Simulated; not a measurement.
# Se2NdK, PBE: a self-consistent calculation at fixed positions

Program: an electronic-structure code (development build), plane waves with its own PAW datasets. The cell is a known structure type with other elements put in, then strained and with its atoms displaced. It was generated, and needn't be a real material.

## Input

Lengths are in Å, energies in eV and positions fractional. Keys for the starting density, mixing and convergence are left out.

```yaml
crystal:
  lattice:
    - [2.182817, 3.705258, -0.047099]
    - [-2.117507, 3.667551, -0.005907]
    - [-0.096949, -2.513456, 7.820996]
  atoms:
    - { symbol: Se, position: [0.241282, 0.217606, 0.696383] }
    - { symbol: Se, position: [0.767953, 0.768821, 0.305723] }
    - { symbol: Nd, position: [0.504239, 0.49082, 0.507818] }
    - { symbol: K, position: [0.987659, 0.019183, 0.012822] }
kpoints:
  mp_grid: { grid: [5, 5, 3], shift: [0.0, 0.5, 0.0] }
magnetization:
  spin_polarized: false
scf:
  occupations: { method: fermi_dirac }
  lower_state_search: "off"
hamiltonian:
  pseudopotentials: { kind: paw }
  xc: pbe
basis:
  ecutwfc: 420
```

## Result

- Free energy: -19812.1491 eV per cell, -4953.0373 eV per atom (its zero depends on the PAW datasets)
- Energy extrapolated to zero smearing: -19811.8285 eV per cell
- Valence electrons: 55
- k-points at the start of the run: 38
- Spin: not polarised

Electrons near each atom are the smooth valence density's integral over a sphere (radii in Å: Se 1.40, Nd 1.40, K 1.40). The spheres may overlap, only waves up to 11 Å⁻¹ are summed, and the values aren't ionic charges.

| Atom | Electrons |
|---|---|
| Se 1 | 15.13 |
| Se 2 | 15.10 |
| Nd 3 | 11.50 |
| K 4 | 7.81 |

Long-wave Fourier components of the smooth valence density, as its integral over the cell times exp(-iG·r), in electrons:

| h k l | d, Å | Re | Im |
|---|---|---|---|
| 0 0 1 | 7.802 | -14.4 | 0.01 |
| 0 0 2 | 3.901 | -5.07 | -1.57 |
| 1 0 0 | 3.682 | -0.14 | 0.62 |
| 1 1 -1 | 3.649 | 0.30 | -0.38 |
| 0 1 0 | 3.646 | 1.76 | -1.00 |
| 1 0 -1 | 3.589 | -9.84 | 1.63 |
| 0 1 -1 | 3.506 | -10.2 | -0.56 |
| 1 1 0 | 3.501 | -9.82 | -0.32 |
| 1 1 -2 | 3.139 | 32.4 | 2.05 |
| 0 1 1 | 3.132 | 31.7 | -0.27 |
| 1 0 1 | 3.119 | 32.5 | -1.26 |
| 1 0 -2 | 2.957 | 10.7 | 0.52 |
| 0 1 -2 | 2.883 | 9.37 | -0.18 |
| 1 1 1 | 2.876 | 10.4 | -0.41 |

This state isn't known to be the ground state.
